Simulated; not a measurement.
# SSc, revPBE0: a self-consistent calculation at fixed positions

Program: an electronic-structure code (development build), plane waves with its own PAW datasets. The cell is a known structure type with other elements put in, then strained and with its atoms displaced. It was generated, and needn't be a real material.

## Input

Lengths are in Å, energies in eV and positions fractional. Keys for the starting density, mixing and convergence are left out.

```yaml
crystal:
  lattice:
    - [0.0156, 2.686137, 2.697021]
    - [2.704917, -0.011669, 2.72429]
    - [2.685124, 2.693614, 0.008124]
  atoms:
    - { symbol: S, position: [0.428361, 0.589837, 0.430964] }
    - { symbol: Sc, position: [0.043401, 0.982821, 0.989371] }
kpoints:
  mp_grid: { grid: [4, 4, 4], shift: [0, 0, 0] }
magnetization:
  spin_polarized: false
scf:
  occupations: { method: fermi_dirac, width: 0.049 }
hamiltonian:
  pseudopotentials: { kind: paw }
  xc: revpbe0
basis:
  ecutwfc: 420
```

## Result

The hybrid ran on the mesh above. Its free energy and density were then corrected to a 6×6×6 mesh, by adding the change that a revPBE run showed between the two meshes.

- Free energy: -3046.1501 eV per cell, -1523.0750 eV per atom (its zero depends on the PAW datasets)
- Valence electrons: 17
- k-points at the start of the run: 36
- Spin: not polarised

Electrons near each atom are the smooth valence density's integral over a sphere (radii in Å: S 1.32, Sc 1.40). The spheres may overlap, only waves up to 11 Å⁻¹ are summed, and the values aren't ionic charges.

| Atom | Electrons |
|---|---|
| S 1 | 5.57 |
| Sc 2 | 9.63 |

Long-wave Fourier components of the smooth valence density, as its integral over the cell times exp(-iG·r), in electrons:

| h k l | d, Å | Re | Im |
|---|---|---|---|
| 0 1 0 | 3.136 | 4.07 | 2.31 |
| 1 1 1 | 3.118 | 3.75 | -1.58 |
| 0 0 1 | 3.106 | 3.88 | -0.81 |
| 1 0 0 | 3.094 | 3.69 | -3.04 |
| 1 1 0 | 2.706 | 7.82 | -1.19 |
| 1 0 1 | 2.696 | 6.90 | 0.47 |
| 0 1 1 | 2.687 | 7.71 | 0.73 |
| 1 2 1 | 1.919 | 4.52 | -0.13 |
| 0 1 -1 | 1.917 | 4.13 | -0.39 |
| 1 -1 0 | 1.905 | 3.81 | -0.87 |
| 2 1 1 | 1.903 | 3.94 | -0.93 |
| 1 1 2 | 1.902 | 4.15 | 0.31 |
| 1 0 -1 | 1.894 | 4.21 | -1.25 |
| 1 2 0 | 1.640 | 2.89 | -0.04 |

This state isn't known to be the ground state.
